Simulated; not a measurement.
# AsH2, PBE: a self-consistent calculation at fixed positions

Program: an electronic-structure code (development build), plane waves with its own PAW datasets. The system is an isolated atom, molecule or cluster in a periodic box.

## Input

Lengths are in Å, energies in eV and positions fractional. Keys for the starting density, mixing and convergence are left out.

```yaml
crystal:
  lattice:
    - [14.371112, 0.0, 0.0]
    - [0.0, 14.371112, 0.0]
    - [0.0, 0.0, 14.371112]
  atoms:
    - { symbol: As, position: [0.5, 0.5, 0.5] }
    - { symbol: H, position: [0.5, 0.5, 0.605927143] }
    - { symbol: H, position: [0.5, 0.5, 0.394072857] }
kpoints:
  mp_grid: { grid: [1, 1, 1], shift: [0.0, 0.0, 0.0] }
magnetization:
  spin_polarized: true
scf:
  occupations: { method: gaussian, width: 0.1099 }
hamiltonian:
  pseudopotentials: { kind: paw }
  xc: pbe
basis:
  ecutwfc: 420
```

## Result

- Free energy: -4883.1175 eV per cell, -1627.7058 eV per atom (its zero depends on the PAW datasets)
- Energy extrapolated to zero smearing: -4883.1162 eV per cell
- Valence electrons: 17
- k-points at the start of the run: 1 (the crystal's symmetry wasn't imposed)
- Spin: collinear
- Total spin moment of the cell: about 1.0 μB

Electrons near each atom are the smooth valence density's integral over a sphere (radii in Å: As 1.40, H 0.66). The spheres may overlap, only waves up to 11 Å⁻¹ are summed, and the values aren't ionic charges. The spin moments are the program's own, from other spheres that don't overlap.

| Atom | Electrons | Spin moment, μB |
|---|---|---|
| As 1 | 14.14 | 0.07 |
| H 2 | 0.60 | -0.01 |
| H 3 | 0.60 | -0.01 |

Long-wave Fourier components of the smooth valence density, as its integral over the cell times exp(-iG·r), in electrons:

| h k l | d, Å | Re | Im |
|---|---|---|---|
| 0 0 1 | 14.371 | -16.3 | 0.00 |
| 0 1 0 | 14.371 | -16.6 | 0.00 |
| 1 0 0 | 14.371 | -16.6 | 0.00 |
| 0 1 1 | 10.162 | 15.9 | 0.00 |
| 0 1 -1 | 10.162 | 15.9 | 0.00 |
| 1 0 1 | 10.162 | 15.9 | 0.00 |
| 1 0 -1 | 10.162 | 15.9 | 0.00 |
| 1 1 0 | 10.162 | 16.2 | 0.00 |
| 1 -1 0 | 10.162 | 16.2 | 0.00 |
| 1 1 1 | 8.297 | -15.5 | 0.00 |
| 1 1 -1 | 8.297 | -15.5 | 0.00 |
| 1 -1 1 | 8.297 | -15.5 | 0.00 |
| 1 -1 -1 | 8.297 | -15.5 | 0.00 |
| 0 0 2 | 7.186 | 14.4 | 0.00 |

This state isn't known to be the ground state.
